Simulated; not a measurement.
# Bi4Th2, HSE06: a self-consistent calculation at fixed positions

Program: an electronic-structure code (development build), plane waves with its own PAW datasets. The cell is a crystal's, with a point defect. It was generated, and needn't be a real material.

## Input

Lengths are in Å, energies in eV and positions fractional. Keys for the starting density, mixing and convergence are left out.

```yaml
crystal:
  lattice:
    - [4.406585, -0.086081, 0.04348]
    - [-0.086081, 4.66259, -0.128944]
    - [0.09, -0.266901, 9.742752]
  atoms:
    - { symbol: Bi, position: [0.989812, 0.002471, 0.007846] }
    - { symbol: Bi, position: [0.500012, 0.507029, 0.997949] }
    - { symbol: Th, position: [0.50351, 0.01187, 0.62804] }
    - { symbol: Bi, position: [0.976526, 0.530436, 0.372083] }
    - { symbol: Th, position: [0.500599, 2.6e-05, 0.282883] }
    - { symbol: Bi, position: [0.996083, 0.497665, 0.72292] }
kpoints:
  mp_grid: { grid: [3, 3, 1], shift: [0, 0, 0] }
magnetization:
  spin_polarized: false
scf:
  occupations: { method: fermi_dirac }
hamiltonian:
  pseudopotentials: { kind: paw }
  xc: hse06
basis:
  ecutwfc: 420
```

## Result

The hybrid ran on the mesh above. Its free energy and density were then corrected to a 4×4×2 mesh, by adding the change that a PBE run showed between the two meshes.

- Free energy: -76074.6556 eV per cell, -12679.1093 eV per atom (its zero depends on the PAW datasets)
- Valence electrons: 84
- k-points at the start of the run: 5
- Spin: not polarised

Electrons near each atom are the smooth valence density's integral over a sphere (radii in Å: Bi 1.40, Th 1.40). The spheres may overlap, only waves up to 11 Å⁻¹ are summed, and the values aren't ionic charges.

| Atom | Electrons |
|---|---|
| Bi 1 | 12.85 |
| Bi 2 | 12.83 |
| Th 3 | 8.40 |
| Bi 4 | 12.92 |
| Th 5 | 8.46 |
| Bi 6 | 12.95 |

Long-wave Fourier components of the smooth valence density, as the integral over the cell of the density times exp(-iG·r), in electrons:

| h k l | d, Å | Re | Im |
|---|---|---|---|
| 0 0 1 | 9.730 | 6.34 | 0.43 |
| 0 0 2 | 4.865 | 4.53 | 2.41 |
| 0 1 0 | 4.655 | -8.05 | 1.77 |
| 1 0 0 | 4.404 | 8.22 | 2.76 |
| 0 1 -1 | 4.291 | 1.31 | 4.65 |
| 0 1 1 | 4.113 | 5.24 | -5.96 |
| 1 0 1 | 4.039 | -2.57 | 3.26 |
| 1 0 -1 | 3.986 | -4.18 | -4.30 |
| 0 1 -2 | 3.459 | 6.57 | 10.1 |
| 1 0 2 | 3.294 | -5.54 | 7.43 |
| 0 1 2 | 3.276 | 2.35 | -8.86 |
| 1 -1 0 | 3.260 | -8.27 | -2.07 |
| 0 0 3 | 3.244 | 33.2 | -7.98 |
| 1 0 -2 | 3.237 | -3.43 | -6.73 |

This state isn't known to be the ground state.
